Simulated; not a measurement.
# Ta2O6Ag2, a composed functional: a self-consistent calculation at fixed positions

Program: an electronic-structure code (development build), plane waves with its own PAW datasets. The cell is disordered. It was generated, and needn't be a real material.

## Input

Lengths are in Å, energies in eV and positions fractional. Keys for the starting density, mixing and convergence are left out.

```yaml
crystal:
  lattice:
    - [5.166998, 0.397404, -0.148092]
    - [0.38626, 4.853642, 0.281592]
    - [-0.286258, 0.346951, 5.134713]
  atoms:
    - { symbol: Ta, position: [0.872453, 0.730798, 0.139977] }
    - { symbol: Ta, position: [0.070043, 0.218454, 0.559938] }
    - { symbol: O, position: [0.603312, 0.334549, 0.353125] }
    - { symbol: O, position: [0.569479, 0.467537, 0.942631] }
    - { symbol: O, position: [0.549567, 0.270817, 0.683202] }
    - { symbol: O, position: [0.342816, 0.633523, 0.129885] }
    - { symbol: O, position: [0.102298, 0.72233, 0.70184] }
    - { symbol: O, position: [0.894362, 0.222255, 0.033097] }
    - { symbol: Ag, position: [0.486994, 0.7336, 0.526954] }
    - { symbol: Ag, position: [0.340243, 0.133372, 0.090714] }
kpoints:
  mp_grid: { grid: [4, 4, 4], shift: [0.5, 0.0, 0.0] }
magnetization:
  spin_polarized: false
scf:
  occupations: { method: cold, width: 0.2472 }
  lower_state_search: "off"
hamiltonian:
  pseudopotentials: { kind: paw }
  xc: { exchange: r2scan, correlation: pbe }
basis:
  ecutwfc: 500
```

## Result

- Free energy: -38481.4215 eV per cell, -3848.1422 eV per atom (its zero depends on the PAW datasets)
- Energy extrapolated to zero smearing: -38481.4167 eV per cell
- Valence electrons: 100
- k-points at the start of the run: 32
- Spin: not polarised

Electrons near each atom are the smooth valence density's integral over a sphere (radii in Å: Ta 1.40, O 0.95, Ag 1.40). The spheres may overlap, only waves up to 11 Å⁻¹ are summed, and the values aren't ionic charges.

| Atom | Electrons |
|---|---|
| Ta 1 | 10.54 |
| Ta 2 | 10.54 |
| O 3 | 5.51 |
| O 4 | 5.52 |
| O 5 | 5.50 |
| O 6 | 5.52 |
| O 7 | 5.49 |
| O 8 | 5.52 |
| Ag 9 | 18.17 |
| Ag 10 | 18.16 |

Long-wave Fourier components of the smooth valence density, as its integral over the cell times exp(-iG·r), in electrons:

| h k l | d, Å | Re | Im |
|---|---|---|---|
| 1 0 0 | 5.098 | -17.9 | -9.51 |
| 0 0 1 | 5.092 | 1.68 | -7.41 |
| 0 1 0 | 4.776 | -2.34 | -2.72 |
| 1 1 0 | 3.813 | 2.17 | -12.7 |
| 1 0 -1 | 3.795 | 5.39 | -4.15 |
| 0 1 1 | 3.743 | 2.71 | -14.0 |
| 1 0 1 | 3.437 | 5.12 | 0.41 |
| 0 1 -1 | 3.271 | 4.85 | -8.11 |
| 1 -1 0 | 3.230 | 7.55 | -5.68 |
| 1 1 1 | 3.102 | -7.93 | 20.8 |
| 1 1 -1 | 3.005 | -8.39 | 2.97 |
| 1 -1 -1 | 2.939 | 9.70 | -16.4 |
| 1 -1 1 | 2.556 | -1.69 | -21.4 |
| 2 0 0 | 2.549 | 16.5 | 7.70 |

This state isn't known to be the ground state.
